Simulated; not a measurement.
# N2O2Ag2C2, PBE: a self-consistent calculation at fixed positions

Program: an electronic-structure code (development build), plane waves with its own PAW datasets. The cell is a crystal's, with a point defect. It was generated, and needn't be a real material.

## Input

Lengths are in Å, energies in eV and positions fractional. Keys for the starting density, mixing and convergence are left out.

```yaml
crystal:
  lattice:
    - [5.412322, 0.000751, -0.100479]
    - [0.000874, 6.474089, 0.11384]
    - [-0.062714, 0.061029, 3.421305]
  atoms:
    - { symbol: "N", position: [0.783451, 0.260814, 0.258588] }
    - { symbol: O, position: [0.210946, 0.761193, 0.769965] }
    - { symbol: Ag, position: [0.005163, 0.991779, 0.022495] }
    - { symbol: Ag, position: [0.989828, 0.487776, 0.031449] }
    - { symbol: O, position: [0.381581, 0.261719, 0.480319] }
    - { symbol: "N", position: [0.610244, 0.744302, 0.530655] }
    - { symbol: C, position: [0.572426, 0.229206, 0.310288] }
    - { symbol: C, position: [0.409103, 0.742219, 0.656025] }
kpoints:
  mp_grid: { grid: [4, 3, 5], shift: [0.0, 0.5, 0.5] }
magnetization:
  spin_polarized: false
scf:
  occupations: { method: fermi_dirac }
  lower_state_search: "off"
hamiltonian:
  pseudopotentials: { kind: paw }
  xc: pbe
basis:
  ecutwfc: 420
```

## Result

- Free energy: -17580.6670 eV per cell, -2197.5834 eV per atom (its zero depends on the PAW datasets)
- Energy extrapolated to zero smearing: -17580.6670 eV per cell
- Valence electrons: 68
- k-points at the start of the run: 31
- Spin: not polarised

Electrons near each atom are the smooth valence density's integral over a sphere (radii in Å: N 1.02, O 0.95, Ag 1.40, C 1.06). The spheres may overlap, only waves up to 11 Å⁻¹ are summed, and the values aren't ionic charges.

| Atom | Electrons |
|---|---|
| N 1 | 5.44 |
| O 2 | 6.13 |
| Ag 3 | 17.91 |
| Ag 4 | 18.00 |
| O 5 | 5.91 |
| N 6 | 5.27 |
| C 7 | 5.50 |
| C 8 | 5.83 |

Long-wave Fourier components of the smooth valence density, as the integral over the cell of the density times exp(-iG·r), in electrons:

| h k l | d, Å | Re | Im |
|---|---|---|---|
| 0 1 0 | 6.471 | -0.21 | -0.37 |
| 1 0 0 | 5.410 | 22.1 | -1.44 |
| 1 1 0 | 4.153 | 5.85 | -1.10 |
| 1 -1 0 | 4.148 | -5.24 | -2.32 |
| 0 0 1 | 3.418 | 16.7 | -3.76 |
| 0 2 0 | 3.236 | 5.46 | 4.16 |
| 0 1 1 | 3.067 | -12.3 | 1.93 |
| 0 1 -1 | 2.979 | 13.3 | 0.06 |
| 1 0 -1 | 2.939 | 23.5 | 4.49 |
| 1 0 1 | 2.842 | 39.5 | -2.84 |
| 1 2 0 | 2.778 | 31.6 | 5.86 |
| 1 -2 0 | 2.775 | 30.0 | -1.33 |
| 1 -1 -1 | 2.706 | -2.39 | -0.91 |
| 2 0 0 | 2.705 | 19.6 | 1.22 |

This state isn't known to be the ground state.
